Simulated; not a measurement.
# Na2Ta2Sb2O10, PBE: a self-consistent calculation at fixed positions

Program: an electronic-structure code (development build), plane waves with its own PAW datasets. The cell is a known structure type with other elements put in, then strained and with its atoms displaced. It was generated, and needn't be a real material.

## Input

Lengths are in Å, energies in eV and positions fractional. Keys for the starting density, mixing and convergence are left out.

```yaml
crystal:
  lattice:
    - [3.453641, 4.759928, 0.02994]
    - [3.543158, -4.828612, 0.138423]
    - [3.017943, 0.05049, -6.84994]
  atoms:
    - { symbol: Na, position: [0.341357, 0.677169, 0.247891] }
    - { symbol: Na, position: [0.670618, 0.322778, 0.756856] }
    - { symbol: Ta, position: [0.005825, 0.994462, 0.993648] }
    - { symbol: Ta, position: [0.992212, 0.999038, 0.496504] }
    - { symbol: Sb, position: [0.306749, 0.676921, 0.757592] }
    - { symbol: Sb, position: [0.670871, 0.320144, 0.259925] }
    - { symbol: O, position: [0.07806, 0.928929, 0.246981] }
    - { symbol: O, position: [0.924475, 0.055327, 0.752792] }
    - { symbol: O, position: [0.631452, 0.765215, 0.593507] }
    - { symbol: O, position: [0.24245, 0.372482, 0.909684] }
    - { symbol: O, position: [0.360418, 0.240786, 0.413951] }
    - { symbol: O, position: [0.761645, 0.644865, 0.089297] }
    - { symbol: O, position: [0.292758, 0.898866, 0.888323] }
    - { symbol: O, position: [0.109108, 0.702028, 0.606775] }
    - { symbol: O, position: [0.699405, 0.104891, 0.100253] }
    - { symbol: O, position: [0.88014, 0.289084, 0.394758] }
kpoints:
  mp_grid: { grid: [4, 4, 3], shift: [0.0, 0.0, 0.0] }
magnetization:
  spin_polarized: false
scf:
  occupations: { method: fermi_dirac }
  lower_state_search: "off"
hamiltonian:
  pseudopotentials: { kind: paw }
  xc: pbe
basis:
  ecutwfc: 420
```

## Result

- Free energy: -41484.4538 eV per cell, -2592.7784 eV per atom (its zero depends on the PAW datasets)
- Energy extrapolated to zero smearing: -41484.3852 eV per cell
- Valence electrons: 134
- k-points at the start of the run: 26
- Spin: not polarised

Electrons near each atom are the smooth valence density's integral over a sphere (radii in Å: Na 1.40, Ta 1.40, Sb 1.40, O 0.95). The spheres may overlap, only waves up to 11 Å⁻¹ are summed, and the values aren't ionic charges.

| Atom | Electrons |
|---|---|
| Na 1 | 8.21 |
| Na 2 | 8.20 |
| Ta 3 | 11.56 |
| Ta 4 | 11.49 |
| Sb 5 | 14.63 |
| Sb 6 | 14.45 |
| O 7 | 5.74 |
| O 8 | 5.77 |
| O 9 | 5.81 |
| O 10 | 5.80 |
| O 11 | 5.86 |
| O 12 | 5.76 |
| O 13 | 5.85 |
| O 14 | 5.79 |
| O 15 | 5.71 |
| O 16 | 5.82 |

Long-wave Fourier components of the smooth valence density, as its integral over the cell times exp(-iG·r), in electrons:

| h k l | d, Å | Re | Im |
|---|---|---|---|
| 0 0 1 | 6.919 | 0.52 | 0.78 |
| 0 1 0 | 5.429 | 12.2 | 0.97 |
| 1 0 0 | 5.298 | 10.1 | -0.28 |
| 0 1 1 | 5.100 | -12.6 | 1.71 |
| 1 0 1 | 5.076 | 13.1 | 0.64 |
| 1 -1 0 | 4.793 | -0.05 | -0.96 |
| 1 -1 1 | 3.982 | -12.1 | -1.34 |
| 1 -1 -1 | 3.899 | 12.5 | 0.83 |
| 0 1 -1 | 3.748 | 14.9 | 1.24 |
| 1 0 -1 | 3.670 | -14.7 | -3.12 |
| 1 1 1 | 3.484 | -2.37 | 0.09 |
| 0 0 2 | 3.460 | -15.3 | 3.37 |
| 1 0 2 | 3.455 | 36.8 | 0.87 |
| 0 1 2 | 3.435 | 38.7 | -1.22 |

This state isn't known to be the ground state.
